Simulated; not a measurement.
# Si2Cu2Lu2, HSE06: a self-consistent calculation at fixed positions

Program: an electronic-structure code (development build), plane waves with its own PAW datasets. The cell is strained, with displaced atoms. It was generated, and needn't be a real material.

## Input

Lengths are in Å, energies in eV and positions fractional. Keys for the starting density, mixing and convergence are left out.

```yaml
crystal:
  lattice:
    - [2.140999, 3.618187, -0.069169]
    - [-2.086674, 3.586822, -0.033265]
    - [-0.061202, -0.100811, 6.901476]
  atoms:
    - { symbol: Si, position: [0.349218, 0.366167, 0.765719], spin: 0.0 }
    - { symbol: Si, position: [0.620662, 0.683383, 0.212205], spin: 0.0 }
    - { symbol: Cu, position: [0.263554, 0.412346, 0.248969], spin: 1.0 }
    - { symbol: Cu, position: [0.685549, 0.6864, 0.74569], spin: 1.0 }
    - { symbol: Lu, position: [0.032081, 0.99831, 0.02057], spin: 0.0 }
    - { symbol: Lu, position: [0.9091, 0.019932, 0.490843], spin: 0.0 }
kpoints:
  mp_grid: { grid: [3, 3, 2], shift: [0, 0, 0] }
magnetization:
  spin_polarized: true
scf:
  occupations: { method: fermi_dirac }
hamiltonian:
  pseudopotentials: { kind: paw }
  xc: hse06
basis:
  ecutwfc: 420
```

## Result

The hybrid ran on the mesh above. Its free energy and density were then corrected to a 5×5×3 mesh, by adding the change that a PBE run showed between the two meshes.

- Free energy: -43987.9327 eV per cell, -7331.3221 eV per atom (its zero depends on the PAW datasets)
- Valence electrons: 96
- k-points at the start of the run: 10
- Spin: collinear, with every site's spin moment under 0.01 μB

Electrons near each atom are the smooth valence density's integral over a sphere (radii in Å: Si 1.40, Cu 1.40, Lu 1.40). The spheres may overlap, only waves up to 11 Å⁻¹ are summed, and the values aren't ionic charges.

| Atom | Electrons |
|---|---|
| Si 1 | 3.44 |
| Si 2 | 3.65 |
| Cu 3 | 18.92 |
| Cu 4 | 18.80 |
| Lu 5 | 23.07 |
| Lu 6 | 22.84 |

Long-wave Fourier components of the smooth valence density, as the integral over the cell of the density times exp(-iG·r), in electrons:

| h k l | d, Å | Re | Im |
|---|---|---|---|
| 0 0 1 | 6.899 | 0.58 | -4.18 |
| 1 0 0 | 3.669 | 24.8 | 5.02 |
| 0 1 0 | 3.622 | 16.3 | 4.47 |
| 1 1 0 | 3.601 | 16.7 | 7.33 |
| 0 0 2 | 3.449 | 2.42 | -4.13 |
| 1 0 -1 | 3.279 | 29.2 | -6.02 |
| 1 1 -1 | 3.231 | -20.3 | -4.14 |
| 0 1 1 | 3.207 | -19.7 | 5.49 |
| 0 1 -1 | 3.207 | 19.6 | -1.08 |
| 1 0 1 | 3.200 | -24.6 | -21.1 |
| 1 1 1 | 3.155 | 23.1 | -17.4 |
| 1 0 -2 | 2.551 | 35.6 | 8.30 |
| 1 1 -2 | 2.527 | 46.1 | 2.99 |
| 0 1 2 | 2.498 | 47.8 | -8.80 |

This state isn't known to be the ground state.
